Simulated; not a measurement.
# ONa2, PBE: a self-consistent calculation at fixed positions

Program: an electronic-structure code (development build), plane waves with its own PAW datasets. The cell is a crystal's, with a point defect. It was generated, and needn't be a real material.

## Input

Lengths are in Å, energies in eV and positions fractional. Keys for the starting density, mixing and convergence are left out.

```yaml
crystal:
  lattice:
    - [-0.02204, 3.146588, 3.023573]
    - [3.172052, -0.091668, 3.093201]
    - [3.089251, 3.133415, -0.008867]
  atoms:
    - { symbol: O, position: [0.0053, 0.989911, 0.997867] }
    - { symbol: Na, position: [0.253035, 0.245089, 0.253085] }
    - { symbol: Na, position: [0.744015, 0.747612, 0.752009] }
kpoints:
  mp_grid: { grid: [5, 5, 5], shift: [0.0, 0.0, 0.5] }
magnetization:
  spin_polarized: false
scf:
  occupations: { method: fermi_dirac }
  lower_state_search: "off"
hamiltonian:
  pseudopotentials: { kind: paw }
  xc: pbe
basis:
  ecutwfc: 420
```

## Result

- Free energy: -3540.8361 eV per cell, -1180.2787 eV per atom (its zero depends on the PAW datasets)
- Energy extrapolated to zero smearing: -3540.8358 eV per cell
- Valence electrons: 24
- k-points at the start of the run: 63
- Spin: not polarised

Electrons near each atom are the smooth valence density's integral over a sphere (radii in Å: O 0.95, Na 1.40). The spheres may overlap, only waves up to 11 Å⁻¹ are summed, and the values aren't ionic charges.

| Atom | Electrons |
|---|---|
| O 1 | 5.44 |
| Na 2 | 8.21 |
| Na 3 | 8.22 |

Long-wave Fourier components of the smooth valence density, as its integral over the cell times exp(-iG·r), in electrons:

| h k l | d, Å | Re | Im |
|---|---|---|---|
| 0 1 0 | 3.706 | 5.36 | 0.34 |
| 1 0 0 | 3.597 | 4.76 | -0.18 |
| 0 0 1 | 3.579 | 5.10 | 0.07 |
| 1 1 1 | 3.567 | 5.47 | 0.23 |
| 1 0 1 | 3.184 | -8.86 | 0.00 |
| 0 1 1 | 3.140 | -8.86 | 0.27 |
| 1 1 0 | 3.062 | -8.81 | -0.29 |
| 1 -1 0 | 2.273 | 15.0 | -0.49 |
| 0 1 -1 | 2.235 | 14.9 | 0.62 |
| 1 2 1 | 2.213 | 14.7 | 0.80 |
| 1 1 2 | 2.200 | 14.7 | 0.19 |
| 2 1 1 | 2.180 | 14.6 | 0.32 |
| 1 0 -1 | 2.172 | 14.5 | 0.14 |
| 1 -1 1 | 1.945 | 2.32 | -0.22 |

This state isn't known to be the ground state.
